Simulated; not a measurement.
# O2N4H8C2, r2SCAN: a self-consistent calculation at fixed positions

Program: an electronic-structure code (development build), plane waves with its own PAW datasets. The cell matches entry 1566516 of the Crystallography Open Database, at 0.998 times its volume per atom.

## Input

Lengths are in Å, energies in eV and positions fractional. Keys for the starting density, mixing and convergence are left out.

```yaml
crystal:
  lattice:
    - [5.574869, 0.0, 0.0]
    - [0.0, 5.574869, 0.0]
    - [0.0, 0.0, 4.68337]
  atoms:
    - { symbol: O, position: [0.0, 0.5, 0.59624] }
    - { symbol: O, position: [0.5, 0.0, 0.40376] }
    - { symbol: "N", position: [0.14478, 0.64478, 0.17851] }
    - { symbol: "N", position: [0.64478, 0.85522, 0.82149] }
    - { symbol: "N", position: [0.85522, 0.35522, 0.17851] }
    - { symbol: "N", position: [0.35522, 0.14478, 0.82149] }
    - { symbol: H, position: [0.2546, 0.7546, 0.2852] }
    - { symbol: H, position: [0.7546, 0.7454, 0.7148] }
    - { symbol: H, position: [0.7454, 0.2454, 0.2852] }
    - { symbol: H, position: [0.2454, 0.2546, 0.7148] }
    - { symbol: H, position: [0.1426, 0.6426, 0.9653] }
    - { symbol: H, position: [0.6426, 0.8574, 0.0347] }
    - { symbol: H, position: [0.8574, 0.3574, 0.9653] }
    - { symbol: H, position: [0.3574, 0.1426, 0.0347] }
    - { symbol: C, position: [0.0, 0.5, 0.32826] }
    - { symbol: C, position: [0.5, 0.0, 0.67174] }
kpoints:
  mp_grid: { grid: [3, 3, 4], shift: [0.0, 0.0, 0.0] }
magnetization:
  spin_polarized: false
scf:
  occupations: { method: fermi_dirac }
  lower_state_search: "off"
hamiltonian:
  pseudopotentials: { kind: paw }
  xc: r2scan
basis:
  ecutwfc: 500
```

## Result

- Free energy: -3310.8259 eV per cell, -206.9266 eV per atom (its zero depends on the PAW datasets)
- Energy extrapolated to zero smearing: -3310.8259 eV per cell
- Valence electrons: 48
- k-points at the start of the run: 9
- Spin: not polarised

Electrons near each atom are the smooth valence density's integral over a sphere (radii in Å: O 0.95, N 1.02, H 0.66, C 1.06). The spheres may overlap, only waves up to 11 Å⁻¹ are summed, and the values aren't ionic charges.

| Atom | Electrons |
|---|---|
| O 1 | 6.01 |
| O 2 | 6.01 |
| N 3 | 5.69 |
| N 4 | 5.69 |
| N 5 | 5.69 |
| N 6 | 5.69 |
| H 7 | 0.98 |
| H 8 | 0.98 |
| H 9 | 0.98 |
| H 10 | 0.98 |
| H 11 | 0.98 |
| H 12 | 0.98 |
| H 13 | 0.98 |
| H 14 | 0.98 |
| C 15 | 5.64 |
| C 16 | 5.64 |

Long-wave Fourier components of the smooth valence density, as its integral over the cell times exp(-iG·r), in electrons:

| h k l | d, Å | Re | Im |
|---|---|---|---|
| 0 0 1 | 4.683 | -1.84 | 0.00 |
| 1 1 0 | 3.942 | -22.6 | 0.00 |
| 1 -1 0 | 3.942 | -22.6 | 0.00 |
| 0 1 1 | 3.586 | 0.00 | 6.89 |
| 0 1 -1 | 3.586 | 0.00 | -6.89 |
| 1 0 1 | 3.586 | 0.00 | -6.89 |
| 1 0 -1 | 3.586 | 0.00 | 6.89 |
| 1 1 1 | 3.016 | 6.34 | -9.72 |
| 1 1 -1 | 3.016 | 6.34 | 9.72 |
| 1 -1 1 | 3.016 | 6.34 | 9.72 |
| 1 -1 -1 | 3.016 | 6.34 | -9.72 |
| 0 2 0 | 2.787 | 6.69 | 0.00 |
| 2 0 0 | 2.787 | 6.69 | 0.00 |
| 1 2 0 | 2.493 | -10.4 | 0.00 |

This state isn't known to be the ground state.
